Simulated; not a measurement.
# Lu2Pt4, PBE: a self-consistent calculation at fixed positions

Program: an electronic-structure code (development build), plane waves with its own PAW datasets. The cell is a known structure type with other elements put in, then strained and with its atoms displaced. It was generated, and needn't be a real material.

## Input

Lengths are in Å, energies in eV and positions fractional. Keys for the starting density, mixing and convergence are left out.

```yaml
crystal:
  lattice:
    - [-0.083274, 3.831744, 3.868016]
    - [3.646546, 0.003834, 3.780908]
    - [3.586825, 3.684915, 0.063555]
  atoms:
    - { symbol: Lu, position: [0.028158, 0.997378, 0.997381] }
    - { symbol: Lu, position: [0.247499, 0.256654, 0.225453] }
    - { symbol: Pt, position: [0.608095, 0.648381, 0.619281] }
    - { symbol: Pt, position: [0.132457, 0.627209, 0.62819] }
    - { symbol: Pt, position: [0.676003, 0.6463, 0.085057] }
    - { symbol: Pt, position: [0.65804, 0.082111, 0.612998] }
kpoints:
  mp_grid: { grid: [4, 4, 4], shift: [0.0, 0.5, 0.0] }
magnetization:
  spin_polarized: false
scf:
  occupations: { method: fermi_dirac, width: 0.1285 }
  lower_state_search: "off"
hamiltonian:
  pseudopotentials: { kind: paw }
  xc: pbe
basis:
  ecutwfc: 420
```

## Result

- Free energy: -79561.2353 eV per cell, -13260.2059 eV per atom (its zero depends on the PAW datasets)
- Energy extrapolated to zero smearing: -79561.1356 eV per cell
- Valence electrons: 122
- k-points at the start of the run: 32
- Spin: not polarised

Electrons near each atom are the smooth valence density's integral over a sphere (radii in Å: Lu 1.40, Pt 1.40). The spheres may overlap, only waves up to 11 Å⁻¹ are summed, and the values aren't ionic charges.

| Atom | Electrons |
|---|---|
| Lu 1 | 22.98 |
| Lu 2 | 22.96 |
| Pt 3 | 17.35 |
| Pt 4 | 17.36 |
| Pt 5 | 17.47 |
| Pt 6 | 17.45 |

Long-wave Fourier components of the smooth valence density, as its integral over the cell times exp(-iG·r), in electrons:

| h k l | d, Å | Re | Im |
|---|---|---|---|
| 1 0 0 | 4.433 | 4.98 | -1.26 |
| 0 1 0 | 4.301 | 5.10 | 5.40 |
| 1 1 1 | 4.301 | -3.28 | -0.75 |
| 0 0 1 | 4.208 | 5.02 | 1.69 |
| 1 1 0 | 3.790 | -6.47 | -1.31 |
| 1 0 1 | 3.752 | 1.97 | -6.18 |
| 0 1 1 | 3.656 | -7.52 | -2.26 |
| 2 1 1 | 2.721 | 30.0 | -8.13 |
| 1 -1 0 | 2.670 | 32.1 | 3.23 |
| 1 0 -1 | 2.638 | 32.2 | -1.79 |
| 1 2 1 | 2.625 | 31.5 | -6.95 |
| 0 1 -1 | 2.615 | 31.7 | -2.97 |
| 1 1 2 | 2.570 | 29.9 | 2.68 |
| 2 1 0 | 2.313 | 26.8 | 16.0 |

This state isn't known to be the ground state.
